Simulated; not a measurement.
# KScS2, HSE06: a self-consistent calculation at fixed positions

Program: an electronic-structure code (development build), plane waves with its own PAW datasets. The cell is a known structure type with other elements put in, at an estimated volume. It was generated, and needn't be a real material.

## Input

Lengths are in Å, energies in eV and positions fractional. Keys for the starting density, mixing and convergence are left out.

```yaml
crystal:
  lattice:
    - [1.862539, 3.226011, 0.0]
    - [-1.862539, 3.226011, 0.0]
    - [0.0, -2.150671, 7.345305]
  atoms:
    - { symbol: K, position: [0.0, 0.0, 0.0] }
    - { symbol: Sc, position: [0.5, 0.5, 0.5] }
    - { symbol: S, position: [0.22811, 0.22811, 0.68433] }
    - { symbol: S, position: [0.77189, 0.77189, 0.31567] }
kpoints:
  mp_grid: { grid: [3, 3, 1], shift: [0, 0, 0] }
magnetization:
  spin_polarized: false
scf:
  occupations: { method: fermi_dirac }
hamiltonian:
  pseudopotentials: { kind: paw }
  xc: hse06
basis:
  ecutwfc: 420
```

## Result

The hybrid ran on the mesh above. Its free energy and density were then corrected to a 6×6×3 mesh, by adding the change that a PBE run showed between the two meshes.

- Free energy: -5487.3674 eV per cell, -1371.8418 eV per atom (its zero depends on the PAW datasets)
- Valence electrons: 32
- k-points at the start of the run: 4
- Spin: not polarised

Electrons near each atom are the smooth valence density's integral over a sphere (radii in Å: K 1.40, Sc 1.40, S 1.32). The spheres may overlap, only waves up to 11 Å⁻¹ are summed, and the values aren't ionic charges.

| Atom | Electrons |
|---|---|
| K 1 | 7.87 |
| Sc 2 | 9.60 |
| S 3 | 5.49 |
| S 4 | 5.49 |

Long-wave Fourier components of the smooth valence density, as its integral over the cell times exp(-iG·r), in electrons:

| h k l | d, Å | Re | Im |
|---|---|---|---|
| 0 0 1 | 7.345 | -6.13 | 0.00 |
| 0 0 2 | 3.673 | 8.15 | 0.00 |
| 0 1 0 | 3.192 | -0.36 | 0.00 |
| 1 1 -1 | 3.192 | -0.36 | 0.00 |
| 1 0 0 | 3.192 | -0.36 | 0.00 |
| 0 1 -1 | 3.096 | 6.10 | 0.00 |
| 1 1 0 | 3.096 | 6.10 | 0.00 |
| 1 0 -1 | 3.096 | 6.10 | 0.00 |
| 0 1 1 | 2.784 | 14.6 | 0.00 |
| 1 1 -2 | 2.784 | 14.6 | 0.00 |
| 1 0 1 | 2.784 | 14.6 | 0.00 |
| 0 1 -2 | 2.603 | 1.44 | 0.00 |
| 1 1 1 | 2.603 | 1.44 | 0.00 |
| 1 0 -2 | 2.603 | 1.44 | 0.00 |

This state isn't known to be the ground state.
